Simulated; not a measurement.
# TeGe, PBEsol: a self-consistent calculation at fixed positions

Program: an electronic-structure code (development build), plane waves with its own PAW datasets. The cell matches entry 4031683 of the Crystallography Open Database, at 1.046 times its volume per atom.

## Input

Lengths are in Å, energies in eV and positions fractional. Keys for the starting density, mixing and convergence are left out.

```yaml
crystal:
  lattice:
    - [0.0, 3.055319, 3.055319]
    - [3.055319, 0.0, 3.055319]
    - [3.055319, 3.055319, 0.0]
  atoms:
    - { symbol: Te, position: [0.5, 0.5, 0.5] }
    - { symbol: Ge, position: [0.0, 0.0, 0.0] }
kpoints:
  mp_grid: { grid: [5, 5, 5], shift: [0.0, 0.0, 0.0] }
magnetization:
  spin_polarized: false
scf:
  occupations: { method: fermi_dirac }
  lower_state_search: "off"
hamiltonian:
  pseudopotentials: { kind: paw }
  xc: pbesol
basis:
  ecutwfc: 420
```

## Result

- Free energy: -11155.0978 eV per cell, -5577.5489 eV per atom (its zero depends on the PAW datasets)
- Energy extrapolated to zero smearing: -11155.0958 eV per cell
- Valence electrons: 30
- k-points at the start of the run: 10
- Spin: not polarised

Electrons near each atom are the smooth valence density's integral over a sphere (radii in Å: Te 1.40, Ge 1.40). The spheres may overlap, only waves up to 11 Å⁻¹ are summed, and the values aren't ionic charges.

| Atom | Electrons |
|---|---|
| Te 1 | 14.03 |
| Ge 2 | 12.43 |

Long-wave Fourier components of the smooth valence density, as its integral over the cell times exp(-iG·r), in electrons:

| h k l | d, Å | Re | Im |
|---|---|---|---|
| 0 0 1 | 3.528 | -0.25 | 0.00 |
| 0 1 0 | 3.528 | -0.25 | 0.00 |
| 1 0 0 | 3.528 | -0.25 | 0.00 |
| 1 1 1 | 3.528 | -0.25 | 0.00 |
| 0 1 1 | 3.055 | 19.2 | 0.00 |
| 1 0 1 | 3.055 | 19.2 | 0.00 |
| 1 1 0 | 3.055 | 19.2 | 0.00 |
| 0 1 -1 | 2.160 | 14.3 | 0.00 |
| 1 0 -1 | 2.160 | 14.3 | 0.00 |
| 1 1 2 | 2.160 | 14.3 | 0.00 |
| 1 -1 0 | 2.160 | 14.3 | 0.00 |
| 1 2 1 | 2.160 | 14.3 | 0.00 |
| 2 1 1 | 2.160 | 14.3 | 0.00 |
| 1 1 -1 | 1.842 | 1.51 | 0.00 |

This state isn't known to be the ground state.
